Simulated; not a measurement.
# BiSn3B, PBE: a self-consistent calculation at fixed positions

Program: an electronic-structure code (development build), plane waves with its own PAW datasets. The cell is a known structure type with other elements put in, at an estimated volume. It was generated, and needn't be a real material.

## Input

Lengths are in Å, energies in eV and positions fractional. Keys for the starting density, mixing and convergence are left out.

```yaml
crystal:
  lattice:
    - [4.87145, 0.0, 0.0]
    - [0.0, 4.87145, 0.0]
    - [0.0, 0.0, 4.87145]
  atoms:
    - { symbol: Bi, position: [0.0, 0.0, 0.0] }
    - { symbol: Sn, position: [0.0, 0.5, 0.5] }
    - { symbol: Sn, position: [0.5, 0.0, 0.5] }
    - { symbol: Sn, position: [0.5, 0.5, 0.0] }
    - { symbol: B, position: [0.5, 0.5, 0.5] }
kpoints:
  mp_grid: { grid: [4, 4, 4], shift: [0.5, 0.5, 0.5] }
magnetization:
  spin_polarized: false
scf:
  occupations: { method: cold, width: 0.0139 }
  lower_state_search: "off"
hamiltonian:
  pseudopotentials: { kind: paw }
  xc: pbe
basis:
  ecutwfc: 420
```

## Result

- Free energy: -30622.5683 eV per cell, -6124.5137 eV per atom (its zero depends on the PAW datasets)
- Energy extrapolated to zero smearing: -30622.5678 eV per cell
- Valence electrons: 60
- k-points at the start of the run: 4
- Spin: not polarised

Electrons near each atom are the smooth valence density's integral over a sphere (radii in Å: Bi 1.40, Sn 1.40, B 1.15). The spheres may overlap, only waves up to 11 Å⁻¹ are summed, and the values aren't ionic charges.

| Atom | Electrons |
|---|---|
| Bi 1 | 12.83 |
| Sn 2 | 12.19 |
| Sn 3 | 12.19 |
| Sn 4 | 12.19 |
| B 5 | 2.68 |

Long-wave Fourier components of the smooth valence density, as its integral over the cell times exp(-iG·r), in electrons:

| h k l | d, Å | Re | Im |
|---|---|---|---|
| 0 0 1 | 4.871 | -1.82 | 0.00 |
| 0 1 0 | 4.871 | -1.82 | 0.00 |
| 1 0 0 | 4.871 | -1.82 | 0.00 |
| 0 1 1 | 3.445 | 1.69 | 0.00 |
| 0 1 -1 | 3.445 | 1.69 | 0.00 |
| 1 0 1 | 3.445 | 1.69 | 0.00 |
| 1 0 -1 | 3.445 | 1.69 | 0.00 |
| 1 1 0 | 3.445 | 1.69 | 0.00 |
| 1 -1 0 | 3.445 | 1.69 | 0.00 |
| 1 1 1 | 2.812 | 29.0 | 0.00 |
| 1 1 -1 | 2.812 | 29.0 | 0.00 |
| 1 -1 1 | 2.812 | 29.0 | 0.00 |
| 1 -1 -1 | 2.812 | 29.0 | 0.00 |
| 0 0 2 | 2.436 | 26.8 | 0.00 |

This state isn't known to be the ground state.
